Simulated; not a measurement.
# Ti2O4, PBE0: a self-consistent calculation at fixed positions

Program: an electronic-structure code (development build), plane waves with its own PAW datasets. The cell is strained, with displaced atoms. It was generated, and needn't be a real material.

## Input

Lengths are in Å, energies in eV and positions fractional. Keys for the starting density, mixing and convergence are left out.

```yaml
crystal:
  lattice:
    - [-1.9730721, 1.75325015, 4.74605318]
    - [1.91111455, -2.00399981, 4.82109358]
    - [1.95581591, 1.98674363, -4.84572024]
  atoms:
    - { symbol: Ti, position: [0.99845792, 0.99130612, 0.99983723] }
    - { symbol: Ti, position: [0.75415718, 0.24788016, 0.4985431] }
    - { symbol: O, position: [0.17339205, 0.1759676, 0.99661788] }
    - { symbol: O, position: [0.92871621, 0.42033954, 0.49710799] }
    - { symbol: O, position: [0.57806516, 0.07103481, 0.5026816] }
    - { symbol: O, position: [0.81973104, 0.81825405, 0.99514112] }
kpoints:
  mp_grid: { grid: [3, 3, 4], shift: [0, 0, 0] }
magnetization:
  spin_polarized: false
scf:
  occupations: { method: fermi_dirac }
hamiltonian:
  pseudopotentials: { kind: paw }
  xc: pbe0
basis:
  ecutwfc: 420
```

## Result

The hybrid ran on the mesh above. Its free energy and density were then corrected to a 5×5×7 mesh, by adding the change that a PBE run showed between the two meshes.

- Free energy: -7272.3816 eV per cell, -1212.0636 eV per atom (its zero depends on the PAW datasets)
- Valence electrons: 48
- k-points at the start of the run: 19
- Spin: not polarised

Electrons near each atom are the smooth valence density's integral over a sphere (radii in Å: Ti 1.40, O 0.95). The spheres may overlap, only waves up to 11 Å⁻¹ are summed, and the values aren't ionic charges.

| Atom | Electrons |
|---|---|
| Ti 1 | 12.84 |
| Ti 2 | 12.93 |
| O 3 | 5.92 |
| O 4 | 5.96 |
| O 5 | 5.94 |
| O 6 | 5.96 |

Long-wave Fourier components of the smooth valence density, as its integral over the cell times exp(-iG·r), in electrons:

| h k l | d, Å | Re | Im |
|---|---|---|---|
| 1 1 -1 | 4.778 | -0.14 | 0.71 |
| 1 0 -1 | 3.601 | 12.2 | -12.4 |
| 0 1 0 | 3.568 | 12.5 | -12.0 |
| 0 1 -1 | 3.544 | 12.2 | 12.7 |
| 1 0 0 | 3.419 | 12.4 | 12.4 |
| 1 -1 0 | 2.700 | 0.00 | 0.36 |
| 0 0 1 | 2.674 | 0.00 | 0.13 |
| 1 2 -2 | 2.490 | -2.16 | 2.45 |
| 2 1 -2 | 2.475 | -1.53 | -1.38 |
| 1 2 -1 | 2.443 | -1.42 | -1.28 |
| 2 2 -2 | 2.389 | 7.42 | 0.40 |
| 1 1 -2 | 2.382 | 2.40 | 0.22 |
| 0 2 -1 | 2.380 | 2.40 | 0.44 |
| 2 1 -1 | 2.363 | -1.86 | 1.89 |

This state isn't known to be the ground state.
